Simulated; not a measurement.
# Te2Cu3O6Br2, a composed functional: a self-consistent calculation at fixed positions

Program: an electronic-structure code (development build), plane waves with its own PAW datasets. The cell is disordered. It was generated, and needn't be a real material.

## Input

Lengths are in Å, energies in eV and positions fractional. Keys for the starting density, mixing and convergence are left out.

```yaml
crystal:
  lattice:
    - [6.833726, -0.179741, 0.342595]
    - [0.362423, 6.29476, 0.498403]
    - [0.106176, -0.468701, 5.315161]
  atoms:
    - { symbol: Te, position: [0.405794, 0.672555, 0.551498] }
    - { symbol: Te, position: [0.977873, 0.040401, 0.023726] }
    - { symbol: Cu, position: [0.656441, 0.050794, 0.454477] }
    - { symbol: Cu, position: [0.112188, 0.341056, 0.400786] }
    - { symbol: O, position: [0.758038, 0.41716, 0.305151] }
    - { symbol: O, position: [0.787146, 0.297382, 0.756404] }
    - { symbol: O, position: [0.470634, 0.351945, 0.252525] }
    - { symbol: O, position: [0.855791, 0.722086, 0.309044] }
    - { symbol: Cu, position: [0.991551, 0.593362, 0.861367] }
    - { symbol: O, position: [0.00834, 0.904057, 0.546582] }
    - { symbol: O, position: [0.61176, 0.133787, 0.005426] }
    - { symbol: Br, position: [0.320125, 0.291668, 0.853059] }
    - { symbol: Br, position: [0.582967, 0.75057, 0.035128] }
kpoints:
  mp_grid: { grid: [3, 3, 4], shift: [0.5, 0.0, 0.0] }
magnetization:
  spin_polarized: false
scf:
  occupations: { method: fermi_dirac, width: 0.0195 }
  lower_state_search: "off"
hamiltonian:
  pseudopotentials: { kind: paw }
  xc: { exchange: { pbe: 0.64, slater: 0.36 }, correlation: pbe }
basis:
  ecutwfc: 420
```

## Result

- Free energy: -42381.1857 eV per cell, -3260.0912 eV per atom (its zero depends on the PAW datasets)
- Energy extrapolated to zero smearing: -42381.1767 eV per cell
- Valence electrons: 139
- k-points at the start of the run: 19
- Spin: not polarised

Electrons near each atom are the smooth valence density's integral over a sphere (radii in Å: Te 1.40, Cu 1.40, O 0.95, Br 1.40). The spheres may overlap, only waves up to 11 Å⁻¹ are summed, and the values aren't ionic charges.

| Atom | Electrons |
|---|---|
| Te 1 | 13.76 |
| Te 2 | 13.65 |
| Cu 3 | 17.89 |
| Cu 4 | 17.89 |
| O 5 | 5.20 |
| O 6 | 5.24 |
| O 7 | 5.25 |
| O 8 | 5.24 |
| Cu 9 | 17.90 |
| O 10 | 5.25 |
| O 11 | 5.25 |
| Br 12 | 5.91 |
| Br 13 | 5.89 |

Long-wave Fourier components of the smooth valence density, as its integral over the cell times exp(-iG·r), in electrons:

| h k l | d, Å | Re | Im |
|---|---|---|---|
| 1 0 0 | 6.822 | 17.1 | 14.0 |
| 0 1 0 | 6.321 | -4.63 | -9.84 |
| 0 0 1 | 5.323 | -14.3 | -5.24 |
| 1 1 0 | 4.721 | -8.79 | 19.4 |
| 1 -1 0 | 4.556 | -9.15 | 20.6 |
| 1 0 1 | 4.352 | 21.0 | 11.3 |
| 0 1 -1 | 4.092 | 13.8 | 9.48 |
| 1 0 -1 | 4.057 | 9.17 | -2.84 |
| 0 1 1 | 4.051 | -13.4 | -2.88 |
| 1 1 1 | 3.609 | 0.92 | 3.37 |
| 1 -1 1 | 3.561 | 15.8 | -40.1 |
| 1 1 -1 | 3.460 | 3.70 | -5.21 |
| 2 0 0 | 3.411 | 24.8 | -11.9 |
| 1 -1 -1 | 3.370 | -0.76 | -11.6 |

This state isn't known to be the ground state.
